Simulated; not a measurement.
# Bi4FeS7, PBE: a self-consistent calculation at fixed positions

Program: an electronic-structure code (development build), plane waves with its own PAW datasets. The cell is strained, with displaced atoms. It was generated, and needn't be a real material.

## Input

Lengths are in Å, energies in eV and positions fractional. Keys for the starting density, mixing and convergence are left out.

```yaml
crystal:
  lattice:
    - [0.070346, 4.043182, 0.029747]
    - [6.443996, -1.908467, -0.034734]
    - [3.016696, -0.033797, -11.973321]
  atoms:
    - { symbol: Bi, position: [0.132471, 0.23701, 0.07578] }
    - { symbol: Bi, position: [0.883202, 0.759252, 0.923477] }
    - { symbol: Bi, position: [0.326808, 0.643611, 0.345803] }
    - { symbol: Bi, position: [0.690129, 0.363435, 0.65777] }
    - { symbol: Fe, position: [0.004958, 0.003999, 0.503735] }
    - { symbol: S, position: [0.971787, 0.935713, 0.29753] }
    - { symbol: S, position: [0.044735, 0.063568, 0.693929] }
    - { symbol: S, position: [0.255099, 0.505612, 0.859159] }
    - { symbol: S, position: [0.737061, 0.489296, 0.142295] }
    - { symbol: S, position: [0.37624, 0.722248, 0.543928] }
    - { symbol: S, position: [0.665798, 0.305573, 0.448547] }
    - { symbol: S, position: [0.502159, 0.002284, 0.996363] }
kpoints:
  mp_grid: { grid: [5, 3, 2], shift: [0.0, 0.5, 0.0] }
magnetization:
  spin_polarized: false
scf:
  occupations: { method: fermi_dirac }
  lower_state_search: "off"
hamiltonian:
  pseudopotentials: { kind: paw }
  xc: pbe
basis:
  ecutwfc: 420
```

## Result

- Free energy: -60383.0421 eV per cell, -5031.9202 eV per atom (its zero depends on the PAW datasets)
- Energy extrapolated to zero smearing: -60382.9409 eV per cell
- Valence electrons: 118
- k-points at the start of the run: 16
- Spin: not polarised

Electrons near each atom are the smooth valence density's integral over a sphere (radii in Å: Bi 1.40, Fe 1.40, S 1.32). The spheres may overlap, only waves up to 11 Å⁻¹ are summed, and the values aren't ionic charges.

| Atom | Electrons |
|---|---|
| Bi 1 | 12.60 |
| Bi 2 | 12.59 |
| Bi 3 | 12.63 |
| Bi 4 | 12.58 |
| Fe 5 | 15.08 |
| S 6 | 5.22 |
| S 7 | 5.22 |
| S 8 | 5.19 |
| S 9 | 5.17 |
| S 10 | 5.19 |
| S 11 | 5.18 |
| S 12 | 5.25 |

Long-wave Fourier components of the smooth valence density, as its integral over the cell times exp(-iG·r), in electrons:

| h k l | d, Å | Re | Im |
|---|---|---|---|
| 0 0 1 | 11.963 | -7.79 | 0.33 |
| 0 1 0 | 6.275 | 2.07 | 0.03 |
| 0 1 1 | 6.227 | -1.00 | -0.25 |
| 0 0 2 | 5.981 | 22.5 | -0.19 |
| 0 1 -1 | 5.065 | -10.6 | -0.46 |
| 0 1 2 | 4.990 | -14.2 | -1.28 |
| 0 0 3 | 3.988 | 7.81 | 0.82 |
| 1 0 0 | 3.889 | 17.1 | -0.38 |
| 0 1 -2 | 3.877 | 44.6 | 1.16 |
| 0 1 3 | 3.821 | -31.0 | 2.01 |
| 1 -1 0 | 3.805 | 18.0 | -0.88 |
| 1 0 1 | 3.769 | -10.0 | 0.51 |
| 1 -1 -1 | 3.723 | -8.71 | -0.61 |
| 1 0 -1 | 3.632 | 13.2 | -1.72 |

This state isn't known to be the ground state.
